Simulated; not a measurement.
# Au2Si2Ce, HSE06: a self-consistent calculation at fixed positions

Program: an electronic-structure code (development build), plane waves with its own PAW datasets. The cell is strained, with displaced atoms. It was generated, and needn't be a real material.

## Input

Lengths are in Å, energies in eV and positions fractional. Keys for the starting density, mixing and convergence are left out.

```yaml
crystal:
  lattice:
    - [9.0e-06, 4.351887, 0.000182]
    - [4.351779, 9.0e-06, 4.3e-05]
    - [2.175844, 2.175732, -5.166449]
  atoms:
    - { symbol: Au, position: [0.778702, 0.291238, 0.482198] }
    - { symbol: Au, position: [0.25476, 0.813114, 0.479856] }
    - { symbol: Si, position: [0.434754, 0.440144, 0.240856] }
    - { symbol: Si, position: [0.556664, 0.569475, 0.81682] }
    - { symbol: Ce, position: [0.025309, 0.972223, 0.027648] }
kpoints:
  mp_grid: { grid: [3, 3, 2], shift: [0, 0, 0] }
magnetization:
  spin_polarized: false
scf:
  occupations: { method: gaussian, width: 0.0341 }
hamiltonian:
  pseudopotentials: { kind: paw }
  xc: hse06
basis:
  ecutwfc: 420
```

## Result

The hybrid ran on the mesh above. Its free energy and density were then corrected to a 5×5×4 mesh, by adding the change that a PBE run showed between the two meshes.

- Free energy: -34157.6862 eV per cell, -6831.5372 eV per atom (its zero depends on the PAW datasets)
- Valence electrons: 58
- k-points at the start of the run: 10
- Spin: not polarised

Electrons near each atom are the smooth valence density's integral over a sphere (radii in Å: Au 1.40, Si 1.40, Ce 1.40). The spheres may overlap, only waves up to 11 Å⁻¹ are summed, and the values aren't ionic charges.

| Atom | Electrons |
|---|---|
| Au 1 | 18.03 |
| Au 2 | 18.00 |
| Si 3 | 3.77 |
| Si 4 | 3.41 |
| Ce 5 | 9.22 |

Long-wave Fourier components of the smooth valence density, as the integral over the cell of the density times exp(-iG·r), in electrons:

| h k l | d, Å | Re | Im |
|---|---|---|---|
| 0 0 1 | 5.167 | -22.2 | -5.49 |
| 1 0 0 | 4.011 | 5.04 | -1.40 |
| 0 1 0 | 4.011 | 4.78 | 0.69 |
| 0 1 1 | 4.011 | 2.60 | 0.88 |
| 1 0 1 | 4.011 | 1.64 | -1.92 |
| 1 1 1 | 3.077 | -16.4 | 6.33 |
| 1 -1 0 | 3.077 | -16.6 | -6.69 |
| 1 0 -1 | 2.701 | 2.33 | 0.39 |
| 0 1 -1 | 2.701 | 2.07 | 1.96 |
| 0 1 2 | 2.701 | 5.52 | -1.08 |
| 1 0 2 | 2.701 | 5.91 | -1.83 |
| 1 1 0 | 2.644 | 23.2 | -8.65 |
| 1 -1 -1 | 2.644 | 24.2 | 1.66 |
| 1 -1 1 | 2.644 | 22.6 | 5.17 |

This state isn't known to be the ground state. Spin polarisation was switched off, and a magnetic state may lie much lower.
